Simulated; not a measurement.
# Fe2O4Li2, r2SCAN +U: a self-consistent calculation at fixed positions

Program: an electronic-structure code (development build), plane waves with its own PAW datasets. The cell is a known structure type with other elements put in, at an estimated volume. It was generated, and needn't be a real material.

## Input

Lengths are in Å, energies in eV and positions fractional. Keys for the starting density, mixing and convergence are left out.

```yaml
crystal:
  lattice:
    - [-4.02676522, 0.0, 0.0]
    - [0.0, 0.0, 3.18395348]
    - [0.0, 6.45114795, 1.59197674]
  atoms:
    - { symbol: Fe, position: [0.75, 0.19, 0.62] }
    - { symbol: Fe, position: [0.25, 0.81, 0.38] }
    - { symbol: O, position: [0.75, 0.81, 0.38] }
    - { symbol: O, position: [0.25, 0.19, 0.62] }
    - { symbol: O, position: [0.75, 0.577, 0.846] }
    - { symbol: O, position: [0.25, 0.423, 0.154] }
    - { symbol: Li, position: [0.0, 0.0, 0.0] }
    - { symbol: Li, position: [0.5, 0.0, 0.0] }
kpoints:
  mp_grid: { grid: [5, 6, 3], shift: [0.5, 0.0, 0.5] }
magnetization:
  spin_polarized: true
scf:
  occupations: { method: fermi_dirac }
hamiltonian:
  pseudopotentials: { kind: paw }
  xc: r2scan
  hubbard: { projectors: atomic, sites: [{ species: Fe, l: d, u_eff: 1.12 }] }
basis:
  ecutwfc: 500
```

## Result

- Free energy: -11656.4355 eV per cell, -1457.0544 eV per atom (its zero depends on the PAW datasets)
- Energy extrapolated to zero smearing: -11656.4328 eV per cell
- Valence electrons: 62
- k-points at the start of the run: 30
- Spin: collinear
- Total spin moment of the cell: about 10.0 μB

Electrons near each atom are the smooth valence density's integral over a sphere (radii in Å: Fe 1.40, O 0.95, Li 1.40). The spheres may overlap, only waves up to 11 Å⁻¹ are summed, and the values aren't ionic charges. The spin moments are the program's own, from other spheres that don't overlap.

| Atom | Electrons | Spin moment, μB |
|---|---|---|
| Fe 1 | 15.35 | 3.90 |
| Fe 2 | 15.35 | 3.90 |
| O 3 | 5.69 | 0.40 |
| O 4 | 5.69 | 0.40 |
| O 5 | 5.63 | 0.36 |
| O 6 | 5.63 | 0.36 |
| Li 7 | 3.12 | 0.00 |
| Li 8 | 3.12 | 0.00 |

Long-wave Fourier components of the smooth valence density, as the integral over the cell of the density times exp(-iG·r), in electrons:

| h k l | d, Å | Re | Im |
|---|---|---|---|
| 0 0 1 | 6.451 | -17.7 | 0.00 |
| 1 0 1 | 3.416 | -17.7 | 0.00 |
| 1 0 -1 | 3.416 | 17.7 | 0.00 |
| 0 0 2 | 3.226 | 2.41 | 0.00 |
| 0 1 0 | 3.091 | 7.09 | 0.00 |
| 0 1 1 | 3.091 | 7.09 | 0.00 |
| 0 1 2 | 2.559 | -23.2 | 0.00 |
| 0 1 -1 | 2.559 | -23.2 | 0.00 |
| 1 0 2 | 2.518 | 4.74 | 0.00 |
| 1 0 -2 | 2.518 | -4.74 | 0.00 |
| 1 1 0 | 2.452 | 7.63 | 0.00 |
| 1 1 1 | 2.452 | -7.63 | 0.00 |
| 1 -1 0 | 2.452 | -7.63 | 0.00 |
| 1 -1 -1 | 2.452 | 7.63 | 0.00 |

This state isn't known to be the ground state.
